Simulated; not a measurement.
# Ag2Be4, a composed functional: a self-consistent calculation at fixed positions

Program: an electronic-structure code (development build), plane waves with its own PAW datasets. The cell is a known structure type with other elements put in, at an estimated volume, with no exact symmetry. It was generated, and needn't be a real material.

## Input

Lengths are in Å, energies in eV and positions fractional. Keys for the starting density, mixing and convergence are left out.

```yaml
crystal:
  lattice:
    - [0.01918142, 3.16490973, 3.27130465]
    - [3.09602462, 0.05926237, 3.23122471]
    - [3.17783852, 3.20664369, -0.02255254]
  atoms:
    - { symbol: Ag, position: [0.06121, 0.928878, 0.020801] }
    - { symbol: Ag, position: [0.22866, 0.226607, 0.275723] }
    - { symbol: Be, position: [0.60053, 0.680999, 0.589787] }
    - { symbol: Be, position: [0.165086, 0.596489, 0.61543] }
    - { symbol: Be, position: [0.681989, 0.591155, 0.084881] }
    - { symbol: Be, position: [0.587687, 0.173959, 0.527829] }
kpoints:
  mp_grid: { grid: [5, 5, 5], shift: [0.0, 0.0, 0.0] }
magnetization:
  spin_polarized: false
scf:
  occupations: { method: fermi_dirac }
  lower_state_search: "off"
hamiltonian:
  pseudopotentials: { kind: paw }
  xc: { exchange: r2scan, correlation: pbesol }
basis:
  ecutwfc: 500
```

## Result

- Free energy: -15598.2046 eV per cell, -2599.7008 eV per atom (its zero depends on the PAW datasets)
- Energy extrapolated to zero smearing: -15598.1891 eV per cell
- Valence electrons: 46
- k-points at the start of the run: 63
- Spin: not polarised

Electrons near each atom are the smooth valence density's integral over a sphere (radii in Å: Ag 1.40, Be 1.31). The spheres may overlap, only waves up to 11 Å⁻¹ are summed, and the values aren't ionic charges.

| Atom | Electrons |
|---|---|
| Ag 1 | 18.43 |
| Ag 2 | 18.47 |
| Be 3 | 2.26 |
| Be 4 | 2.25 |
| Be 5 | 2.17 |
| Be 6 | 2.38 |

Long-wave Fourier components of the smooth valence density, as its integral over the cell times exp(-iG·r), in electrons:

| h k l | d, Å | Re | Im |
|---|---|---|---|
| 0 0 1 | 3.730 | 10.3 | -15.3 |
| 1 1 1 | 3.695 | 11.8 | 11.6 |
| 1 0 0 | 3.662 | 13.7 | -18.5 |
| 0 1 0 | 3.602 | 13.4 | -6.89 |
| 1 1 0 | 3.262 | 0.36 | -2.83 |
| 1 0 1 | 3.155 | -0.61 | -5.80 |
| 0 1 1 | 3.126 | -1.11 | 4.16 |
| 1 0 -1 | 2.279 | 19.0 | 0.49 |
| 2 1 1 | 2.275 | 18.3 | -1.70 |
| 0 1 -1 | 2.261 | 17.5 | 8.34 |
| 1 1 2 | 2.257 | 19.2 | -2.23 |
| 1 2 1 | 2.235 | 18.3 | 6.25 |
| 1 -1 0 | 2.186 | 15.7 | -7.05 |
| 1 1 -1 | 1.967 | 11.4 | -5.75 |

This state isn't known to be the ground state.
